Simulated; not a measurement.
# Ir2Sb4, r2SCAN: a self-consistent calculation at fixed positions

Program: an electronic-structure code (development build), plane waves with its own PAW datasets. The cell is a known structure type with other elements put in, at an estimated volume. It was generated, and needn't be a real material.

## Input

Lengths are in Å, energies in eV and positions fractional. Keys for the starting density, mixing and convergence are left out.

```yaml
crystal:
  lattice:
    - [5.896842, 0.0, 0.0]
    - [0.0, 6.637483, 0.0]
    - [0.0, 0.0, 3.186981]
  atoms:
    - { symbol: Ir, position: [0.0, 0.0, 0.0] }
    - { symbol: Ir, position: [0.5, 0.5, 0.5] }
    - { symbol: Sb, position: [0.1848, 0.3596, 0.0] }
    - { symbol: Sb, position: [0.8152, 0.6404, 0.0] }
    - { symbol: Sb, position: [0.6848, 0.1404, 0.5] }
    - { symbol: Sb, position: [0.3152, 0.8596, 0.5] }
kpoints:
  mp_grid: { grid: [3, 3, 6], shift: [0.5, 0.0, 0.5] }
magnetization:
  spin_polarized: false
scf:
  occupations: { method: fermi_dirac }
  lower_state_search: "off"
hamiltonian:
  pseudopotentials: { kind: paw }
  xc: r2scan
basis:
  ecutwfc: 500
```

## Result

- Free energy: -49895.3670 eV per cell, -8315.8945 eV per atom (its zero depends on the PAW datasets)
- Energy extrapolated to zero smearing: -49895.3428 eV per cell
- Valence electrons: 94
- k-points at the start of the run: 12
- Spin: not polarised

Electrons near each atom are the smooth valence density's integral over a sphere (radii in Å: Ir 1.40, Sb 1.40). The spheres may overlap, only waves up to 11 Å⁻¹ are summed, and the values aren't ionic charges.

| Atom | Electrons |
|---|---|
| Ir 1 | 16.29 |
| Ir 2 | 16.29 |
| Sb 3 | 13.30 |
| Sb 4 | 13.30 |
| Sb 5 | 13.30 |
| Sb 6 | 13.30 |

Long-wave Fourier components of the smooth valence density, as the integral over the cell of the density times exp(-iG·r), in electrons:

| h k l | d, Å | Re | Im |
|---|---|---|---|
| 1 1 0 | 4.408 | 14.9 | 0.00 |
| 1 -1 0 | 4.408 | 14.9 | 0.00 |
| 0 2 0 | 3.319 | 14.7 | 0.00 |
| 2 0 0 | 2.948 | -4.10 | 0.00 |
| 1 2 0 | 2.892 | 30.8 | 0.00 |
| 1 -2 0 | 2.892 | -30.8 | 0.00 |
| 0 1 1 | 2.873 | -2.63 | 0.00 |
| 0 1 -1 | 2.873 | -2.63 | 0.00 |
| 1 0 1 | 2.804 | 32.1 | 0.00 |
| 1 0 -1 | 2.804 | 32.1 | 0.00 |
| 2 1 0 | 2.695 | -18.2 | 0.00 |
| 2 -1 0 | 2.695 | 18.2 | 0.00 |
| 1 1 1 | 2.583 | -21.9 | 0.00 |
| 1 1 -1 | 2.583 | -21.9 | 0.00 |

This state isn't known to be the ground state.
